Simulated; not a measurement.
# O4Rh2, PBE0: a self-consistent calculation at fixed positions

Program: an electronic-structure code (development build), plane waves with its own PAW datasets. The cell matches entry 1538934 of the Crystallography Open Database, at 1.038 times its volume per atom.

## Input

Lengths are in Å, energies in eV and positions fractional. Keys for the starting density, mixing and convergence are left out.

```yaml
crystal:
  lattice:
    - [4.545104, 0.0, 0.0]
    - [0.0, 4.545104, 0.0]
    - [0.0, 0.0, 3.128619]
  atoms:
    - { symbol: O, position: [0.307, 0.307, 0.0] }
    - { symbol: O, position: [0.193, 0.807, 0.5] }
    - { symbol: O, position: [0.693, 0.693, 0.0] }
    - { symbol: O, position: [0.807, 0.193, 0.5] }
    - { symbol: Rh, position: [0.0, 0.0, 0.0] }
    - { symbol: Rh, position: [0.5, 0.5, 0.5] }
kpoints:
  mp_grid: { grid: [3, 3, 4], shift: [0, 0, 0] }
magnetization:
  spin_polarized: false
scf:
  occupations: { method: fermi_dirac }
hamiltonian:
  pseudopotentials: { kind: paw }
  xc: pbe0
basis:
  ecutwfc: 420
```

## Result

The hybrid ran on the mesh above. Its free energy and density were then corrected to a 4×4×6 mesh, by adding the change that a PBE run showed between the two meshes.

- Free energy: -15071.4862 eV per cell, -2511.9144 eV per atom (its zero depends on the PAW datasets)
- Valence electrons: 58
- k-points at the start of the run: 9
- Spin: not polarised

Electrons near each atom are the smooth valence density's integral over a sphere (radii in Å: O 0.95, Rh 1.40). The spheres may overlap, only waves up to 11 Å⁻¹ are summed, and the values aren't ionic charges.

| Atom | Electrons |
|---|---|
| O 1 | 5.70 |
| O 2 | 5.70 |
| O 3 | 5.70 |
| O 4 | 5.70 |
| Rh 5 | 16.76 |
| Rh 6 | 16.76 |

Long-wave Fourier components of the smooth valence density, as its integral over the cell times exp(-iG·r), in electrons:

| h k l | d, Å | Re | Im |
|---|---|---|---|
| 1 1 0 | 3.214 | 24.2 | 0.00 |
| 1 -1 0 | 3.214 | 24.2 | 0.00 |
| 0 1 1 | 2.577 | 12.7 | 0.00 |
| 0 1 -1 | 2.577 | 12.7 | 0.00 |
| 1 0 1 | 2.577 | 12.7 | 0.00 |
| 1 0 -1 | 2.577 | 12.7 | 0.00 |
| 0 2 0 | 2.273 | 5.38 | 0.00 |
| 2 0 0 | 2.273 | 5.38 | 0.00 |
| 1 1 1 | 2.242 | -12.0 | 0.00 |
| 1 1 -1 | 2.242 | -12.0 | 0.00 |
| 1 -1 1 | 2.242 | 12.0 | 0.00 |
| 1 -1 -1 | 2.242 | 12.0 | 0.00 |
| 1 2 0 | 2.033 | 7.56 | 0.00 |
| 1 -2 0 | 2.033 | -7.56 | 0.00 |

This state isn't known to be the ground state.
